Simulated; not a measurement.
# CoN6C6H3, a composed functional: a self-consistent calculation at fixed positions

Program: an electronic-structure code (development build), plane waves with its own PAW datasets. The cell is strained, with displaced atoms. It was generated, and needn't be a real material.

## Input

Lengths are in Å, energies in eV and positions fractional. Keys for the starting density, mixing and convergence are left out.

```yaml
crystal:
  lattice:
    - [6.196662, -0.076449, -0.001837]
    - [-3.164538, 5.475444, 0.01997]
    - [-0.001638, 0.019621, 5.651149]
  atoms:
    - { symbol: Co, position: [0.986086, 0.000221, 0.99337] }
    - { symbol: "N", position: [0.348259, 0.984391, 0.33503] }
    - { symbol: "N", position: [0.988394, 0.368395, 0.329995] }
    - { symbol: "N", position: [0.622672, 0.629661, 0.314841] }
    - { symbol: "N", position: [0.995936, 0.61127, 0.693684] }
    - { symbol: "N", position: [0.62311, 0.002782, 0.700168] }
    - { symbol: "N", position: [0.376304, 0.371734, 0.681004] }
    - { symbol: C, position: [0.26567, 0.020024, 0.195809] }
    - { symbol: C, position: [0.995181, 0.21301, 0.212564] }
    - { symbol: C, position: [0.765734, 0.76143, 0.206979] }
    - { symbol: C, position: [0.007883, 0.766962, 0.799979] }
    - { symbol: C, position: [0.74905, 0.985031, 0.802946] }
    - { symbol: C, position: [0.216864, 0.223857, 0.797931] }
    - { symbol: H, position: [0.508937, 0.996507, 0.49196] }
    - { symbol: H, position: [0.999661, 0.497112, 0.514807] }
    - { symbol: H, position: [0.500915, 0.501665, 0.502996] }
kpoints:
  mp_grid: { grid: [4, 4, 3], shift: [0.0, 0.5, 0.0] }
magnetization:
  spin_polarized: false
scf:
  occupations: { method: fermi_dirac, width: 0.1054 }
  lower_state_search: "off"
hamiltonian:
  pseudopotentials: { kind: paw }
  xc:
    exchange: { pbe: { weight: 1.0, kappa: 1.275, mu: 0.1566 } }
    correlation: pbe
basis:
  ecutwfc: 420
```

## Result

- Free energy: -8913.5572 eV per cell, -557.0973 eV per atom (its zero depends on the PAW datasets)
- Energy extrapolated to zero smearing: -8913.5572 eV per cell
- Valence electrons: 74
- k-points at the start of the run: 24
- Spin: not polarised

Electrons near each atom are the smooth valence density's integral over a sphere (radii in Å: Co 1.39, N 1.02, C 1.06, H 0.66). The spheres may overlap, only waves up to 11 Å⁻¹ are summed, and the values aren't ionic charges.

| Atom | Electrons |
|---|---|
| Co 1 | 18.71 |
| N 2 | 5.75 |
| N 3 | 5.28 |
| N 4 | 5.70 |
| N 5 | 5.50 |
| N 6 | 5.75 |
| N 7 | 5.43 |
| C 8 | 5.15 |
| C 9 | 4.51 |
| C 10 | 5.16 |
| C 11 | 4.75 |
| C 12 | 5.33 |
| C 13 | 4.74 |
| H 14 | 0.63 |
| H 15 | 0.71 |
| H 16 | 0.69 |

Long-wave Fourier components of the smooth valence density, as the integral over the cell of the density times exp(-iG·r), in electrons:

| h k l | d, Å | Re | Im |
|---|---|---|---|
| 0 0 1 | 5.651 | 8.02 | 1.26 |
| 1 -1 0 | 5.440 | 18.5 | 1.31 |
| 0 1 0 | 5.436 | 19.3 | -0.04 |
| 1 0 0 | 5.327 | 18.4 | 1.32 |
| 0 1 1 | 3.931 | 18.6 | 0.85 |
| 1 -1 -1 | 3.927 | 18.3 | 1.77 |
| 1 -1 1 | 3.912 | 17.6 | 0.70 |
| 0 1 -1 | 3.904 | 18.1 | 0.17 |
| 1 0 1 | 3.882 | 17.3 | 2.47 |
| 1 0 -1 | 3.870 | 17.4 | 1.11 |
| 1 -2 0 | 3.162 | -0.31 | 1.58 |
| 2 -1 0 | 3.098 | -2.36 | 2.26 |
| 1 1 0 | 3.095 | -1.15 | -0.33 |
| 0 0 2 | 2.825 | -9.47 | 2.75 |

This state isn't known to be the ground state. Spin polarisation was switched off, and a magnetic state may lie much lower.
